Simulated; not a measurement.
# Tl2W4, PBE with spin-orbit coupling: a self-consistent calculation at fixed positions

Program: an electronic-structure code (development build), plane waves with its own PAW datasets. The cell is a known structure type with other elements put in, at an estimated volume. It was generated, and needn't be a real material.

## Input

Lengths are in Å, energies in eV and positions fractional. Keys for the starting density, mixing and convergence are left out.

```yaml
crystal:
  lattice:
    - [5.5720986, 0.0, 0.0]
    - [0.0, 5.5720986, 0.0]
    - [0.0, 0.0, 3.71149517]
  atoms:
    - { symbol: Tl, position: [0.0, 0.0, 0.0] }
    - { symbol: Tl, position: [0.5, 0.5, 0.5] }
    - { symbol: W, position: [0.3024, 0.3024, 0.0], spin: 1, spin_axis: [0.0, 0.0, 1.0] }
    - { symbol: W, position: [0.1976, 0.8024, 0.5], spin: 1, spin_axis: [0.0, 0.0, 1.0] }
    - { symbol: W, position: [0.6976, 0.6976, 0.0], spin: 1, spin_axis: [0.0, 0.0, 1.0] }
    - { symbol: W, position: [0.8024, 0.1976, 0.5], spin: 1, spin_axis: [0.0, 0.0, 1.0] }
kpoints:
  mp_grid: { grid: [3, 3, 5], shift: [0.0, 0.0, 0.0] }
magnetization:
  noncollinear: true
  spin_orbit: true
scf:
  occupations: { method: fermi_dirac, width: 0.0108 }
hamiltonian:
  pseudopotentials: { kind: paw_fr }
  xc: pbe
basis:
  ecutwfc: 420
```

## Result

- Free energy: -64574.9678 eV per cell, -10762.4946 eV per atom (its zero depends on the PAW datasets)
- Energy extrapolated to zero smearing: -64574.9661 eV per cell
- Valence electrons: 82
- k-points at the start of the run: 9
- Spin: spinor wavefunctions, with every site's spin moment under 0.01 μB

Electrons near each atom are the smooth valence density's integral over a sphere (radii in Å: Tl 1.40, W 1.40). The spheres may overlap, only waves up to 11 Å⁻¹ are summed, and the values aren't ionic charges.

| Atom | Electrons |
|---|---|
| Tl 1 | 12.75 |
| Tl 2 | 12.75 |
| W 3 | 12.60 |
| W 4 | 12.60 |
| W 5 | 12.60 |
| W 6 | 12.60 |

Long-wave Fourier components of the smooth valence density, as its integral over the cell times exp(-iG·r), in electrons:

| h k l | d, Å | Re | Im |
|---|---|---|---|
| 1 1 0 | 3.940 | 21.4 | 0.00 |
| 1 -1 0 | 3.940 | 21.4 | 0.00 |
| 0 1 1 | 3.089 | 4.35 | 0.00 |
| 0 1 -1 | 3.089 | 4.35 | 0.00 |
| 1 0 1 | 3.089 | 4.35 | 0.00 |
| 1 0 -1 | 3.089 | 4.35 | 0.00 |
| 0 2 0 | 2.786 | -8.35 | 0.00 |
| 2 0 0 | 2.786 | -8.35 | 0.00 |
| 1 1 1 | 2.702 | -22.9 | 0.00 |
| 1 1 -1 | 2.702 | -22.9 | 0.00 |
| 1 -1 1 | 2.702 | 22.9 | 0.00 |
| 1 -1 -1 | 2.702 | 22.9 | 0.00 |
| 1 2 0 | 2.492 | 13.2 | 0.00 |
| 1 -2 0 | 2.492 | -13.2 | 0.00 |

This state isn't known to be the ground state.
